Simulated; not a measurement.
# Se4Lu4, r2SCAN: a self-consistent calculation at fixed positions

Program: an electronic-structure code (development build), plane waves with its own PAW datasets. The cell is a known structure type with other elements put in, at an estimated volume, with no exact symmetry. It was generated, and needn't be a real material.

## Input

Lengths are in Å, energies in eV and positions fractional. Keys for the starting density, mixing and convergence are left out.

```yaml
crystal:
  lattice:
    - [-2.84745694, -0.00239367, 2.81780507]
    - [2.84725949, -5.71131696, 2.82239495]
    - [2.93397657, 5.79324873, 2.89953938]
  atoms:
    - { symbol: Se, position: [0.011975, 0.244938, 0.75935] }
    - { symbol: Se, position: [0.993055, 0.751684, 0.273095] }
    - { symbol: Se, position: [0.501568, 0.252205, 0.23931] }
    - { symbol: Se, position: [0.494921, 0.762186, 0.772436] }
    - { symbol: Lu, position: [0.981663, 0.998392, 0.002202] }
    - { symbol: Lu, position: [0.996728, 0.501359, 0.511487] }
    - { symbol: Lu, position: [0.497165, 0.994436, 0.492052] }
    - { symbol: Lu, position: [0.517862, 0.513165, 0.002573] }
kpoints:
  mp_grid: { grid: [5, 3, 3], shift: [0.5, 0.5, 0.5] }
magnetization:
  spin_polarized: false
scf:
  occupations: { method: cold, width: 0.055 }
  lower_state_search: "off"
hamiltonian:
  pseudopotentials: { kind: paw }
  xc: r2scan
basis:
  ecutwfc: 500
```

## Result

- Free energy: -80901.0473 eV per cell, -10112.6309 eV per atom (its zero depends on the PAW datasets)
- Energy extrapolated to zero smearing: -80901.0467 eV per cell
- Valence electrons: 164
- k-points at the start of the run: 23
- Spin: not polarised

Electrons near each atom are the smooth valence density's integral over a sphere (radii in Å: Se 1.40, Lu 1.40). The spheres may overlap, only waves up to 11 Å⁻¹ are summed, and the values aren't ionic charges.

| Atom | Electrons |
|---|---|
| Se 1 | 15.21 |
| Se 2 | 15.27 |
| Se 3 | 15.22 |
| Se 4 | 15.27 |
| Lu 5 | 22.87 |
| Lu 6 | 22.78 |
| Lu 7 | 22.83 |
| Lu 8 | 22.83 |

Long-wave Fourier components of the smooth valence density, as its integral over the cell times exp(-iG·r), in electrons:

| h k l | d, Å | Re | Im |
|---|---|---|---|
| 0 0 1 | 6.704 | 1.89 | -0.16 |
| 0 1 0 | 6.578 | 1.61 | 3.08 |
| 0 1 -1 | 5.751 | 0.11 | 0.30 |
| 0 1 1 | 4.066 | 0.27 | -1.66 |
| 1 0 0 | 4.006 | -0.05 | 3.87 |
| 0 1 -2 | 3.495 | 5.90 | -1.60 |
| 1 0 -1 | 3.453 | -5.38 | 1.49 |
| 0 2 -1 | 3.442 | -1.14 | -3.47 |
| 1 -1 0 | 3.433 | 0.60 | 1.06 |
| 1 0 1 | 3.425 | -1.53 | 6.49 |
| 1 1 0 | 3.410 | -1.61 | -2.45 |
| 0 0 2 | 3.352 | 27.0 | 4.56 |
| 0 2 0 | 3.289 | 25.8 | -0.06 |
| 1 1 -1 | 3.289 | 25.7 | -1.44 |

This state isn't known to be the ground state.
